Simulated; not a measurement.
# Pr4Cu4S7Se, a composed functional +U: a self-consistent calculation at fixed positions

Program: an electronic-structure code (development build), plane waves with its own PAW datasets. The cell is a crystal's, with a point defect. It was generated, and needn't be a real material.

## Input

Lengths are in Å, energies in eV and positions fractional. Keys for the starting density, mixing and convergence are left out.

```yaml
crystal:
  lattice:
    - [6.693946, -0.038899, -0.016511]
    - [-0.042859, 7.167949, -0.026109]
    - [-1.075946, -0.018382, 6.534556]
  atoms:
    - { symbol: Pr, position: [0.795796, 0.053386, 0.183673] }
    - { symbol: Pr, position: [0.18845, 0.539546, 0.306566] }
    - { symbol: Pr, position: [0.163783, 0.947928, 0.786993] }
    - { symbol: Pr, position: [0.82158, 0.470792, 0.70956] }
    - { symbol: Cu, position: [0.405118, 0.13435, 0.42571] }
    - { symbol: Cu, position: [0.562155, 0.658415, 0.073407] }
    - { symbol: Cu, position: [0.581535, 0.843679, 0.555014] }
    - { symbol: Cu, position: [0.409339, 0.361178, 0.916907] }
    - { symbol: S, position: [0.422927, 0.624349, 0.735445] }
    - { symbol: S, position: [0.586995, 0.1146, 0.775568] }
    - { symbol: S, position: [0.595436, 0.352365, 0.296842] }
    - { symbol: S, position: [0.421136, 0.89934, 0.229282] }
    - { symbol: Se, position: [0.07115, 0.22171, 0.50908] }
    - { symbol: S, position: [0.914749, 0.73815, 0.999895] }
    - { symbol: S, position: [0.904805, 0.781774, 0.487846] }
    - { symbol: S, position: [0.086138, 0.275709, 0.000671] }
kpoints:
  mp_grid: { grid: [3, 3, 3], shift: [0.0, 0.0, 0.0] }
magnetization:
  spin_polarized: false
scf:
  occupations: { method: fermi_dirac }
hamiltonian:
  pseudopotentials: { kind: paw }
  xc: { exchange: { pbe: 0.73, rpw86: 0.27 }, correlation: pbe }
  hubbard:
    projectors: all-electron-ortho-atomic
    sites:
      - { species: Cu, l: d, u_eff: 4.2 }
      - { species: Pr, l: f, u_eff: 4.84 }
total_charge: -2
basis:
  ecutwfc: 420
```

## Result

- Free energy: -66137.1973 eV per cell, -4133.5748 eV per atom (its zero depends on the PAW datasets)
- Energy extrapolated to zero smearing: -66137.0841 eV per cell
- Valence electrons: 188
- k-points at the start of the run: 14
- Spin: not polarised

Electrons near each atom are the smooth valence density's integral over a sphere (radii in Å: Pr 1.40, Cu 1.40, S 1.32, Se 1.40). The spheres may overlap, only waves up to 11 Å⁻¹ are summed, and the values aren't ionic charges.

| Atom | Electrons |
|---|---|
| Pr 1 | 10.55 |
| Pr 2 | 10.47 |
| Pr 3 | 10.54 |
| Pr 4 | 10.51 |
| Cu 5 | 19.05 |
| Cu 6 | 18.73 |
| Cu 7 | 18.90 |
| Cu 8 | 18.76 |
| S 9 | 5.58 |
| S 10 | 5.49 |
| S 11 | 5.50 |
| S 12 | 5.66 |
| Se 13 | 15.41 |
| S 14 | 5.56 |
| S 15 | 5.58 |
| S 16 | 5.54 |

Eigenvalues of the Hubbard occupation matrices (for one spin):

- Pr 1 4f: 0.01 0.01 0.01 0.02 0.02 0.03 0.99
- Pr 2 4f: 0.01 0.01 0.01 0.01 0.02 0.03 0.99
- Pr 3 4f: 0.01 0.01 0.01 0.01 0.02 0.03 0.99
- Pr 4 4f: 0.01 0.01 0.01 0.01 0.02 0.03 0.99
- Cu 5 3d: 0.97 0.98 0.98 0.99 0.99
- Cu 6 3d: 0.98 0.98 0.98 0.99 0.99
- Cu 7 3d: 0.98 0.98 0.99 0.99 0.99
- Cu 8 3d: 0.98 0.98 0.99 0.99 0.99

Long-wave Fourier components of the smooth valence density, as its integral over the cell times exp(-iG·r), in electrons:

| h k l | d, Å | Re | Im |
|---|---|---|---|
| 0 1 0 | 7.167 | 3.67 | -6.87 |
| 1 0 0 | 6.602 | -36.1 | -6.00 |
| 0 0 1 | 6.532 | -10.8 | 0.51 |
| 1 0 -1 | 5.081 | -8.80 | -0.10 |
| 1 -1 0 | 4.887 | 25.1 | 12.6 |
| 0 1 -1 | 4.846 | -28.7 | 12.2 |
| 1 1 0 | 4.825 | -23.4 | -10.1 |
| 0 1 1 | 4.810 | -27.8 | 4.52 |
| 1 0 1 | 4.302 | -7.25 | 7.74 |
| 1 -1 -1 | 4.153 | 9.42 | -8.18 |
| 1 1 -1 | 4.137 | 23.9 | 9.44 |
| 1 -1 1 | 3.710 | 34.6 | 2.37 |
| 1 1 1 | 3.667 | 42.7 | 15.1 |
| 0 2 0 | 3.584 | -14.1 | -3.42 |

This state isn't known to be the ground state.
